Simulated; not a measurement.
# Ge2BaAl2, HSE06 with spin-orbit coupling: a self-consistent calculation at fixed positions

Program: an electronic-structure code (development build), plane waves with its own PAW datasets. The cell is strained, with displaced atoms. It was generated, and needn't be a real material.

## Input

Lengths are in Å, energies in eV and positions fractional. Keys for the starting density, mixing and convergence are left out.

```yaml
crystal:
  lattice:
    - [0.010503, 4.1983, -0.046969]
    - [4.158836, 0.010503, 0.000727]
    - [2.083501, 2.179895, -6.681943]
  atoms:
    - { symbol: Ge, position: [0.331374, 0.351755, 0.303457] }
    - { symbol: Ge, position: [0.620182, 0.656056, 0.745265] }
    - { symbol: Ba, position: [0.006964, 0.962719, 0.996141] }
    - { symbol: Al, position: [0.739564, 0.221462, 0.508685] }
    - { symbol: Al, position: [0.225196, 0.748849, 0.517926] }
kpoints:
  mp_grid: { grid: [3, 3, 2], shift: [0, 0, 0] }
magnetization:
  noncollinear: true
  spin_orbit: true
scf:
  occupations: { method: fermi_dirac }
hamiltonian:
  pseudopotentials: { kind: paw_fr }
  xc: hse06
basis:
  ecutwfc: 420
```

## Result

The hybrid ran on the mesh above. Its free energy and density were then corrected to a 5×5×3 mesh, by adding the change that a PBE run showed between the two meshes.

- Free energy: -15620.6522 eV per cell, -3124.1304 eV per atom (its zero depends on the PAW datasets)
- Valence electrons: 44
- k-points at the start of the run: 10
- Spin: spinor wavefunctions, with every site's spin moment under 0.01 μB

Electrons near each atom are the smooth valence density's integral over a sphere (radii in Å: Ge 1.40, Ba 1.40, Al 1.40). The spheres may overlap, only waves up to 11 Å⁻¹ are summed, and the values aren't ionic charges.

| Atom | Electrons |
|---|---|
| Ge 1 | 13.20 |
| Ge 2 | 13.17 |
| Ba 3 | 7.36 |
| Al 4 | 2.20 |
| Al 5 | 2.22 |

Long-wave Fourier components of the smooth valence density, as its integral over the cell times exp(-iG·r), in electrons:

| h k l | d, Å | Re | Im |
|---|---|---|---|
| 0 0 1 | 6.658 | -1.20 | 1.29 |
| 1 0 1 | 4.029 | -9.83 | -0.09 |
| 1 0 0 | 3.978 | -8.46 | -2.32 |
| 0 1 0 | 3.970 | -7.76 | 1.54 |
| 0 1 1 | 3.969 | -10.8 | 4.11 |
| 0 0 2 | 3.329 | -13.0 | 5.78 |
| 1 0 2 | 3.084 | 20.3 | -2.60 |
| 0 1 -1 | 3.035 | 21.0 | 2.98 |
| 0 1 2 | 3.034 | 18.9 | -4.34 |
| 1 0 -1 | 3.016 | 19.8 | 4.97 |
| 1 1 1 | 2.962 | 21.5 | 0.09 |
| 1 -1 0 | 2.947 | 21.2 | 2.51 |
| 1 1 2 | 2.722 | 2.00 | 0.90 |
| 1 -1 1 | 2.711 | -0.98 | -0.85 |

This state isn't known to be the ground state.
